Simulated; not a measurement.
# MgLiGaAu, a composed functional: a self-consistent calculation at fixed positions

Program: an electronic-structure code (development build), plane waves with its own PAW datasets. The cell is a known structure type with other elements put in, at an estimated volume, with no exact symmetry. It was generated, and needn't be a real material.

## Input

Lengths are in Å, energies in eV and positions fractional. Keys for the starting density, mixing and convergence are left out.

```yaml
crystal:
  lattice:
    - [0.04155394, 3.13949455, 3.09528135]
    - [3.12114774, 0.05329658, 3.0835387]
    - [3.19724078, 3.20384595, -0.02279746]
  atoms:
    - { symbol: Mg, position: [0.543546, 0.46905, 0.520428] }
    - { symbol: Li, position: [0.810942, 0.800055, 0.691524] }
    - { symbol: Ga, position: [0.083527, 0.970151, 0.940301] }
    - { symbol: Au, position: [0.241639, 0.257463, 0.22993] }
kpoints:
  mp_grid: { grid: [5, 5, 5], shift: [0.0, 0.5, 0.0] }
magnetization:
  spin_polarized: false
scf:
  occupations: { method: fermi_dirac }
  lower_state_search: "off"
hamiltonian:
  pseudopotentials: { kind: paw }
  xc: { exchange: slater, correlation: vwn5 }
basis:
  ecutwfc: 420
```

## Result

- Free energy: -18678.2714 eV per cell, -4669.5678 eV per atom (its zero depends on the PAW datasets)
- Energy extrapolated to zero smearing: -18678.2593 eV per cell
- Valence electrons: 45
- k-points at the start of the run: 63
- Spin: not polarised

Electrons near each atom are the smooth valence density's integral over a sphere (radii in Å: Mg 1.40, Li 1.40, Ga 1.40, Au 1.40). The spheres may overlap, only waves up to 11 Å⁻¹ are summed, and the values aren't ionic charges.

| Atom | Electrons |
|---|---|
| Mg 1 | 9.24 |
| Li 2 | 3.00 |
| Ga 3 | 12.20 |
| Au 4 | 18.10 |

Long-wave Fourier components of the smooth valence density, as its integral over the cell times exp(-iG·r), in electrons:

| h k l | d, Å | Re | Im |
|---|---|---|---|
| 0 0 1 | 3.674 | 2.66 | -6.91 |
| 1 1 1 | 3.638 | -0.01 | 13.5 |
| 1 0 0 | 3.576 | 2.74 | -14.4 |
| 0 1 0 | 3.558 | 2.27 | -11.0 |
| 1 0 1 | 3.143 | 2.00 | -6.39 |
| 0 1 1 | 3.137 | 1.08 | 4.41 |
| 1 1 0 | 3.101 | 2.45 | -2.49 |
| 1 1 2 | 2.263 | 22.5 | 3.20 |
| 1 0 -1 | 2.217 | 19.9 | -8.38 |
| 0 1 -1 | 2.211 | 22.3 | -1.84 |
| 2 1 1 | 2.204 | 21.1 | -5.81 |
| 1 2 1 | 2.193 | 22.5 | 1.33 |
| 1 -1 0 | 2.180 | 20.4 | -6.86 |
| 1 0 2 | 1.916 | 0.23 | 9.12 |

This state isn't known to be the ground state.
